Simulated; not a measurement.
# I3GeCs, r2SCAN: a self-consistent calculation at fixed positions

Program: an electronic-structure code (development build), plane waves with its own PAW datasets. The cell is a crystal's, with a point defect. It was generated, and needn't be a real material.

## Input

Lengths are in Å, energies in eV and positions fractional. Keys for the starting density, mixing and convergence are left out.

```yaml
crystal:
  lattice:
    - [4.159803, 2.297475, 3.465228]
    - [-4.319293, 2.552277, 3.479857]
    - [0.14092, -4.669726, 3.349716]
  atoms:
    - { symbol: I, position: [0.42005, 0.959788, 0.42179] }
    - { symbol: Ge, position: [0.550661, 0.505925, 0.934507] }
    - { symbol: I, position: [0.973049, 0.475353, 0.519817] }
    - { symbol: Cs, position: [0.003846, 0.973246, 0.028405] }
    - { symbol: I, position: [0.522846, 0.444603, 0.557386] }
kpoints:
  mp_grid: { grid: [3, 3, 3], shift: [0.5, 0.5, 0.5] }
magnetization:
  spin_polarized: false
scf:
  occupations: { method: fermi_dirac }
  lower_state_search: "off"
hamiltonian:
  pseudopotentials: { kind: paw }
  xc: r2scan
basis:
  ecutwfc: 500
```

## Result

- Free energy: -32571.6857 eV per cell, -6514.3371 eV per atom (its zero depends on the PAW datasets)
- Energy extrapolated to zero smearing: -32571.6478 eV per cell
- Valence electrons: 74
- k-points at the start of the run: 14
- Spin: not polarised

Electrons near each atom are the smooth valence density's integral over a sphere (radii in Å: I 1.40, Ge 1.40, Cs 1.40). The spheres may overlap, only waves up to 11 Å⁻¹ are summed, and the values aren't ionic charges.

| Atom | Electrons |
|---|---|
| I 1 | 15.15 |
| Ge 2 | 13.02 |
| I 3 | 15.17 |
| Cs 4 | 6.68 |
| I 5 | 15.31 |

Long-wave Fourier components of the smooth valence density, as its integral over the cell times exp(-iG·r), in electrons:

| h k l | d, Å | Re | Im |
|---|---|---|---|
| 0 1 0 | 6.104 | -20.0 | -1.96 |
| 1 0 0 | 5.876 | -18.1 | 1.13 |
| 0 0 1 | 5.742 | -23.0 | 3.77 |
| 0 1 -1 | 4.235 | 3.73 | 21.4 |
| 1 -1 0 | 4.234 | 1.62 | -13.4 |
| 1 1 0 | 4.233 | 6.34 | -13.6 |
| 1 0 1 | 4.198 | -1.23 | 2.03 |
| 0 1 1 | 4.131 | 10.1 | -12.6 |
| 1 0 -1 | 4.020 | 8.96 | 7.30 |
| 1 -1 1 | 3.489 | 26.3 | 14.9 |
| 1 1 1 | 3.430 | 17.8 | 15.2 |
| 1 1 -1 | 3.384 | 22.4 | -4.17 |
| 1 -1 -1 | 3.331 | 22.2 | -6.32 |
| 0 2 0 | 3.052 | 39.4 | 14.9 |

This state isn't known to be the ground state.
